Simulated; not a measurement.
# Fe4Re4O12, PBE +U: a self-consistent calculation at fixed positions

Program: an electronic-structure code (development build), plane waves with its own PAW datasets. The cell is a known structure type with other elements put in, at an estimated volume. It was generated, and needn't be a real material.

## Input

Lengths are in Å, energies in eV and positions fractional. Keys for the starting density, mixing and convergence are left out.

```yaml
crystal:
  lattice:
    - [2.45697925, 1.4185399, 4.67865831]
    - [-2.45698027, 4.2556197, 0.0]
    - [7.37093978, -1.4185399, -4.67865831]
  atoms:
    - { symbol: Fe, position: [0.22776, 0.63612, 0.13612], spin: 4.0 }
    - { symbol: Fe, position: [0.72776, 0.63612, 0.63612], spin: -4.0 }
    - { symbol: Fe, position: [0.27224, 0.36388, 0.36388], spin: 4.0 }
    - { symbol: Fe, position: [0.77224, 0.36388, 0.86388], spin: -4.0 }
    - { symbol: Re, position: [0.31374, 0.84313, 0.84313], spin: 2.0 }
    - { symbol: Re, position: [0.81374, 0.84313, 0.34313], spin: -2.0 }
    - { symbol: Re, position: [0.18626, 0.15687, 0.65687], spin: 2.0 }
    - { symbol: Re, position: [0.68626, 0.15687, 0.15687], spin: -2.0 }
    - { symbol: O, position: [0.141, 0.796, 0.4189] }
    - { symbol: O, position: [0.641, 0.796, 0.9189] }
    - { symbol: O, position: [0.46305, 0.0418, 0.74095] }
    - { symbol: O, position: [0.96305, 0.0418, 0.24095] }
    - { symbol: O, position: [0.34015, 0.4401, 0.61805] }
    - { symbol: O, position: [0.84015, 0.4401, 0.11805] }
    - { symbol: O, position: [0.359, 0.204, 0.0811] }
    - { symbol: O, position: [0.859, 0.204, 0.5811] }
    - { symbol: O, position: [0.03695, 0.9582, 0.75905] }
    - { symbol: O, position: [0.53695, 0.9582, 0.25905] }
    - { symbol: O, position: [0.15985, 0.5599, 0.88195] }
    - { symbol: O, position: [0.65985, 0.5599, 0.38195] }
kpoints:
  mp_grid: { grid: [4, 5, 3], shift: [0.5, 0.0, 0.0] }
magnetization:
  spin_polarized: true
scf:
  occupations: { method: fermi_dirac }
hamiltonian:
  pseudopotentials: { kind: paw }
  xc: pbe
  hubbard:
    projectors: all-electron-ortho-atomic
    sites: [{ species: Fe, l: d, u_eff: 5.23 }]
basis:
  ecutwfc: 420
```

## Result

- Free energy: -68178.6020 eV per cell, -3408.9301 eV per atom (its zero depends on the PAW datasets)
- Energy extrapolated to zero smearing: -68178.5600 eV per cell
- Valence electrons: 196
- k-points at the start of the run: 30 (the crystal's symmetry wasn't imposed)
- Spin: collinear
- Total spin moment of the cell: about 0.0 μB

Electrons near each atom are the smooth valence density's integral over a sphere (radii in Å: Fe 1.40, Re 1.40, O 0.95). The spheres may overlap, only waves up to 11 Å⁻¹ are summed, and the values aren't ionic charges. The spin moments are the program's own, from other spheres that don't overlap.

| Atom | Electrons | Spin moment, μB |
|---|---|---|
| Fe 1 | 15.49 | 3.29 |
| Fe 2 | 15.48 | -3.29 |
| Fe 3 | 15.48 | 3.29 |
| Fe 4 | 15.49 | -3.29 |
| Re 5 | 15.69 | 0.74 |
| Re 6 | 15.70 | 0.77 |
| Re 7 | 15.70 | -0.77 |
| Re 8 | 15.69 | -0.74 |
| O 9 | 5.98 | 0.00 |
| O 10 | 5.99 | -0.05 |
| O 11 | 5.99 | -0.06 |
| O 12 | 5.98 | 0.00 |
| O 13 | 5.99 | -0.02 |
| O 14 | 5.98 | -0.02 |
| O 15 | 5.99 | 0.05 |
| O 16 | 5.98 | 0.00 |
| O 17 | 5.98 | 0.00 |
| O 18 | 5.99 | 0.06 |
| O 19 | 5.98 | 0.02 |
| O 20 | 5.99 | 0.02 |

Long-wave Fourier components of the smooth valence density, as its integral over the cell times exp(-iG·r), in electrons:

| h k l | d, Å | Re | Im |
|---|---|---|---|
| 1 0 -1 | 4.679 | -10.2 | 0.00 |
| 0 1 0 | 4.072 | -4.19 | 0.00 |
| 0 1 -2 | 4.072 | -4.23 | 0.00 |
| 1 0 1 | 4.072 | -4.24 | 0.00 |
| 1 1 -1 | 3.639 | -29.6 | 0.00 |
| 1 -1 1 | 3.639 | -29.6 | 0.00 |
| 0 0 2 | 3.639 | -29.6 | 0.00 |
| 1 1 -2 | 3.388 | 0.09 | 0.00 |
| 1 0 -2 | 3.244 | -0.14 | 0.00 |
| 1 1 0 | 3.136 | 0.05 | 0.00 |
| 1 -1 2 | 3.136 | 0.05 | 0.00 |
| 0 1 -3 | 2.924 | -0.07 | 0.00 |
| 1 0 2 | 2.837 | -0.17 | 0.00 |
| 1 -1 -1 | 2.707 | -56.8 | 0.00 |

This state isn't known to be the ground state.
